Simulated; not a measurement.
# BTb2Si4Al6, r2SCAN +U: a self-consistent calculation at fixed positions

Program: an electronic-structure code (development build), plane waves with its own PAW datasets. The cell is a known structure type with other elements put in, at an estimated volume. It was generated, and needn't be a real material.

## Input

Lengths are in Å, energies in eV and positions fractional. Keys for the starting density, mixing and convergence are left out.

```yaml
crystal:
  lattice:
    - [4.136245, 0.0, 0.0]
    - [-2.068122, 3.582097, 0.0]
    - [-2.068122, 1.194032, 16.922165]
  atoms:
    - { symbol: B, position: [0.0, 0.0, 0.0] }
    - { symbol: Tb, position: [0.43357, 0.56643, 0.30081] }
    - { symbol: Tb, position: [0.56643, 0.43357, 0.69919] }
    - { symbol: Si, position: [0.13491, 0.86509, 0.40473] }
    - { symbol: Si, position: [0.86509, 0.13491, 0.59527] }
    - { symbol: Al, position: [0.68206, 0.31794, 0.04608] }
    - { symbol: Al, position: [0.31794, 0.68206, 0.95392] }
    - { symbol: Al, position: [0.81494, 0.18506, 0.44472] }
    - { symbol: Al, position: [0.18506, 0.81494, 0.55528] }
    - { symbol: Si, position: [0.73371, 0.26629, 0.20103] }
    - { symbol: Si, position: [0.26629, 0.73371, 0.79897] }
    - { symbol: Al, position: [0.04996, 0.95004, 0.14988] }
    - { symbol: Al, position: [0.95004, 0.04996, 0.85012] }
kpoints:
  mp_grid: { grid: [5, 5, 1], shift: [0.5, 0.5, 0.0] }
magnetization:
  spin_polarized: false
scf:
  occupations: { method: fermi_dirac }
hamiltonian:
  pseudopotentials: { kind: paw }
  xc: r2scan
  hubbard:
    projectors: all-electron-ortho-atomic
    sites: [{ species: Tb, l: f, u_eff: 3.59 }]
basis:
  ecutwfc: 500
```

## Result

- Free energy: -25859.3033 eV per cell, -1989.1772 eV per atom (its zero depends on the PAW datasets)
- Energy extrapolated to zero smearing: -25859.1686 eV per cell
- Valence electrons: 75
- k-points at the start of the run: 13 (the crystal's symmetry wasn't imposed)
- Spin: not polarised

Electrons near each atom are the smooth valence density's integral over a sphere (radii in Å: B 1.15, Tb 1.40, Si 1.40, Al 1.40). The spheres may overlap, only waves up to 11 Å⁻¹ are summed, and the values aren't ionic charges.

| Atom | Electrons |
|---|---|
| B 1 | 2.52 |
| Tb 2 | 16.78 |
| Tb 3 | 16.78 |
| Si 4 | 3.58 |
| Si 5 | 3.58 |
| Al 6 | 2.01 |
| Al 7 | 2.01 |
| Al 8 | 2.21 |
| Al 9 | 2.21 |
| Si 10 | 3.51 |
| Si 11 | 3.51 |
| Al 12 | 2.07 |
| Al 13 | 2.07 |

Eigenvalues of the Hubbard occupation matrices (for one spin):

- Tb 2 4f: 0.02 0.02 0.10 1.00 1.00 1.00 1.00
- Tb 3 4f: 0.02 0.02 0.10 1.00 1.00 1.00 1.00

Long-wave Fourier components of the smooth valence density, as its integral over the cell times exp(-iG·r), in electrons:

| h k l | d, Å | Re | Im |
|---|---|---|---|
| 0 0 1 | 16.922 | -9.34 | 0.00 |
| 0 0 2 | 8.461 | -22.2 | 0.00 |
| 0 0 3 | 5.641 | 22.3 | 0.00 |
| 0 0 4 | 4.231 | 7.97 | 0.00 |
| 0 1 0 | 3.573 | -18.4 | 0.00 |
| 1 0 0 | 3.573 | -18.4 | 0.00 |
| 1 -1 -1 | 3.573 | -18.4 | 0.00 |
| 0 1 1 | 3.547 | 14.5 | 0.00 |
| 1 0 -1 | 3.547 | 14.5 | 0.00 |
| 1 -1 0 | 3.547 | 14.5 | 0.00 |
| 0 1 -1 | 3.447 | -0.80 | 0.00 |
| 1 0 1 | 3.447 | -0.80 | 0.00 |
| 1 -1 -2 | 3.447 | -0.80 | 0.00 |
| 0 0 5 | 3.384 | -16.8 | 0.00 |

This state isn't known to be the ground state.
